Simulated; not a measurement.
# Rb4P6, PBE: a self-consistent calculation at fixed positions

Program: an electronic-structure code (development build), plane waves with its own PAW datasets. The cell is strained, with displaced atoms. It was generated, and needn't be a real material.

## Input

Lengths are in Å, energies in eV and positions fractional. Keys for the starting density, mixing and convergence are left out.

```yaml
crystal:
  lattice:
    - [-4.839769, 0.022356, 4.438856]
    - [4.813799, -0.018306, 4.411067]
    - [-0.043835, 7.276106, 4.42825]
  atoms:
    - { symbol: Rb, position: [0.711409, 0.274701, 0.003891] }
    - { symbol: Rb, position: [0.284095, 0.715615, 0.998472] }
    - { symbol: Rb, position: [0.744345, 0.250227, 0.504583] }
    - { symbol: Rb, position: [0.251418, 0.742343, 0.499065] }
    - { symbol: P, position: [0.133121, 0.132831, 0.148525] }
    - { symbol: P, position: [0.275131, 0.279163, 0.85318] }
    - { symbol: P, position: [0.867301, 0.865262, 0.857297] }
    - { symbol: P, position: [0.711709, 0.717747, 0.15202] }
    - { symbol: P, position: [0.853577, 0.850481, 0.294531] }
    - { symbol: P, position: [0.149759, 0.146312, 0.698345] }
kpoints:
  mp_grid: { grid: [3, 3, 3], shift: [0.0, 0.0, 0.0] }
magnetization:
  spin_polarized: false
scf:
  occupations: { method: fermi_dirac }
  lower_state_search: "off"
hamiltonian:
  pseudopotentials: { kind: paw }
  xc: pbe
basis:
  ecutwfc: 420
```

## Result

- Free energy: -17607.9292 eV per cell, -1760.7929 eV per atom (its zero depends on the PAW datasets)
- Energy extrapolated to zero smearing: -17607.9280 eV per cell
- Valence electrons: 66
- k-points at the start of the run: 14
- Spin: not polarised

Electrons near each atom are the smooth valence density's integral over a sphere (radii in Å: Rb 1.40, P 1.39). The spheres may overlap, only waves up to 11 Å⁻¹ are summed, and the values aren't ionic charges.

| Atom | Electrons |
|---|---|
| Rb 1 | 7.48 |
| Rb 2 | 7.48 |
| Rb 3 | 7.46 |
| Rb 4 | 7.46 |
| P 5 | 4.77 |
| P 6 | 4.75 |
| P 7 | 4.77 |
| P 8 | 4.78 |
| P 9 | 4.80 |
| P 10 | 4.75 |

Long-wave Fourier components of the smooth valence density, as its integral over the cell times exp(-iG·r), in electrons:

| h k l | d, Å | Re | Im |
|---|---|---|---|
| 0 0 1 | 7.274 | 7.77 | -0.15 |
| 1 0 1 | 5.981 | 5.62 | 0.18 |
| 1 0 0 | 5.952 | 4.89 | -0.15 |
| 0 1 0 | 5.949 | 5.46 | -0.01 |
| 0 1 1 | 5.927 | 6.21 | 0.05 |
| 1 -1 0 | 4.827 | -3.87 | 0.34 |
| 1 1 1 | 4.425 | -4.72 | 0.17 |
| 1 -1 1 | 4.037 | 5.91 | -0.02 |
| 1 -1 -1 | 4.006 | 5.87 | 0.35 |
| 1 0 2 | 3.908 | -6.71 | 0.07 |
| 0 1 -1 | 3.897 | -6.52 | 0.00 |
| 1 0 -1 | 3.884 | -6.98 | -0.07 |
| 0 1 2 | 3.878 | -7.72 | -0.31 |
| 1 1 2 | 3.782 | 13.9 | 0.51 |

This state isn't known to be the ground state.
